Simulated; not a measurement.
# F3KNb, PBEsol with spin-orbit coupling: a self-consistent calculation at fixed positions

Program: an electronic-structure code (development build), plane waves with its own PAW datasets. The cell is a known structure type with other elements put in, at an estimated volume. It was generated, and needn't be a real material.

## Input

Lengths are in Å, energies in eV and positions fractional. Keys for the starting density, mixing and convergence are left out.

```yaml
crystal:
  lattice:
    - [4.243025, 0.0, 0.0]
    - [0.0, 4.243025, 0.0]
    - [0.0, 0.0, 4.243025]
  atoms:
    - { symbol: F, position: [0.5, 0.0, 0.0] }
    - { symbol: F, position: [0.0, 0.5, 0.0] }
    - { symbol: F, position: [0.0, 0.0, 0.5] }
    - { symbol: K, position: [0.5, 0.5, 0.5] }
    - { symbol: Nb, position: [0.0, 0.0, 0.0], spin: 1, spin_axis: [0.0, 0.0, 1.0] }
kpoints:
  mp_grid: { grid: [4, 4, 4], shift: [0.5, 0.5, 0.5] }
magnetization:
  noncollinear: true
  spin_orbit: true
scf:
  occupations: { method: fermi_dirac }
hamiltonian:
  pseudopotentials: { kind: paw_fr }
  xc: pbesol
basis:
  ecutwfc: 420
```

## Result

- Free energy: -8416.1362 eV per cell, -1683.2272 eV per atom (its zero depends on the PAW datasets)
- Energy extrapolated to zero smearing: -8416.1153 eV per cell
- Valence electrons: 43
- k-points at the start of the run: 6
- Spin: spinor wavefunctions
- Total spin moment of the cell: about (0.0, 0.0, 3.0) μB

Electrons near each atom are the smooth valence density's integral over a sphere (radii in Å: F 0.96, K 1.40, Nb 1.40). The spheres may overlap, only waves up to 11 Å⁻¹ are summed, and the values aren't ionic charges. The spin moments are the program's own, under a smooth weight round each atom that overlaps its neighbours', so an atom can show some of a neighbour's spin and they needn't add up to the total.

| Atom | Electrons | Spin moment (x, y, z), μB |
|---|---|---|
| F 1 | 6.74 | 0.00, 0.00, 0.29 |
| F 2 | 6.74 | 0.00, 0.00, 0.29 |
| F 3 | 6.74 | 0.00, 0.00, 0.29 |
| K 4 | 7.81 | 0.00, 0.00, 0.03 |
| Nb 5 | 11.61 | 0.00, 0.00, 1.71 |

Long-wave Fourier components of the smooth valence density, as its integral over the cell times exp(-iG·r), in electrons:

| h k l | d, Å | Re | Im |
|---|---|---|---|
| 0 0 1 | 4.243 | 8.93 | 0.00 |
| 0 1 0 | 4.243 | 8.93 | 0.00 |
| 1 0 0 | 4.243 | 8.93 | 0.00 |
| 0 1 1 | 3.000 | 6.43 | 0.00 |
| 0 1 -1 | 3.000 | 6.43 | 0.00 |
| 1 0 1 | 3.000 | 6.43 | 0.00 |
| 1 0 -1 | 3.000 | 6.43 | 0.00 |
| 1 1 0 | 3.000 | 6.42 | 0.00 |
| 1 -1 0 | 3.000 | 6.42 | 0.00 |
| 1 1 1 | 2.450 | -13.1 | 0.00 |
| 1 1 -1 | 2.450 | -13.1 | 0.00 |
| 1 -1 1 | 2.450 | -13.1 | 0.00 |
| 1 -1 -1 | 2.450 | -13.1 | 0.00 |
| 0 0 2 | 2.122 | 20.1 | 0.00 |

This state isn't known to be the ground state.
